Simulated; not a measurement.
# O8Ho2Ta2, PBEsol: a self-consistent calculation at fixed positions

Program: an electronic-structure code (development build), plane waves with its own PAW datasets. The cell is a known structure type with other elements put in, then strained and with its atoms displaced. It was generated, and needn't be a real material.

## Input

Lengths are in Å, energies in eV and positions fractional. Keys for the starting density, mixing and convergence are left out.

```yaml
crystal:
  lattice:
    - [5.222072, 0.000654, -0.000161]
    - [-0.580948, 5.379389, 0.001534]
    - [-0.000172, 0.001576, 5.587168]
  atoms:
    - { symbol: O, position: [0.255046, 0.425544, 0.457404] }
    - { symbol: O, position: [0.720213, 0.06799, 0.423283] }
    - { symbol: O, position: [0.724642, 0.569637, 0.550934] }
    - { symbol: O, position: [0.305367, 0.936532, 0.581795] }
    - { symbol: Ho, position: [0.483695, 0.260777, 0.732737] }
    - { symbol: Ho, position: [0.484189, 0.748776, 0.289802] }
    - { symbol: Ta, position: [0.995631, 0.279509, 0.183235] }
    - { symbol: Ta, position: [0.992643, 0.712147, 0.780939] }
    - { symbol: O, position: [0.276949, 0.02002, 0.052513] }
    - { symbol: O, position: [0.744431, 0.502226, 0.04981] }
    - { symbol: O, position: [0.739434, 0.997377, 0.915405] }
    - { symbol: O, position: [0.295846, 0.545122, 0.974997] }
kpoints:
  mp_grid: { grid: [4, 4, 3], shift: [0.5, 0.5, 0.0] }
magnetization:
  spin_polarized: false
scf:
  occupations: { method: cold, width: 0.0163 }
  lower_state_search: "off"
hamiltonian:
  pseudopotentials: { kind: paw }
  xc: pbesol
basis:
  ecutwfc: 420
```

## Result

- Free energy: -46520.2765 eV per cell, -3876.6897 eV per atom (its zero depends on the PAW datasets)
- Energy extrapolated to zero smearing: -46520.2759 eV per cell
- Valence electrons: 116
- k-points at the start of the run: 24
- Spin: not polarised

Electrons near each atom are the smooth valence density's integral over a sphere (radii in Å: O 0.95, Ho 1.40, Ta 1.40). The spheres may overlap, only waves up to 11 Å⁻¹ are summed, and the values aren't ionic charges.

| Atom | Electrons |
|---|---|
| O 1 | 5.65 |
| O 2 | 5.59 |
| O 3 | 5.69 |
| O 4 | 5.65 |
| Ho 5 | 19.21 |
| Ho 6 | 19.23 |
| Ta 7 | 10.91 |
| Ta 8 | 10.90 |
| O 9 | 5.56 |
| O 10 | 5.67 |
| O 11 | 5.54 |
| O 12 | 5.64 |

Long-wave Fourier components of the smooth valence density, as its integral over the cell times exp(-iG·r), in electrons:

| h k l | d, Å | Re | Im |
|---|---|---|---|
| 0 0 1 | 5.587 | 0.03 | 1.76 |
| 0 1 0 | 5.380 | -4.95 | 0.63 |
| 1 0 0 | 5.192 | -22.5 | -2.39 |
| 1 -1 0 | 3.954 | -3.38 | 0.86 |
| 0 1 1 | 3.876 | 11.2 | -2.43 |
| 0 1 -1 | 3.874 | -12.7 | -2.84 |
| 1 0 -1 | 3.803 | 11.1 | 0.75 |
| 1 0 1 | 3.803 | 10.6 | -0.36 |
| 1 1 0 | 3.550 | -3.26 | -1.13 |
| 1 -1 -1 | 3.228 | -40.6 | -4.98 |
| 1 -1 1 | 3.227 | 39.6 | 2.04 |
| 1 1 1 | 2.997 | -35.4 | -2.38 |
| 1 1 -1 | 2.996 | 38.7 | 2.37 |
| 0 0 2 | 2.794 | -8.50 | 0.66 |

This state isn't known to be the ground state.
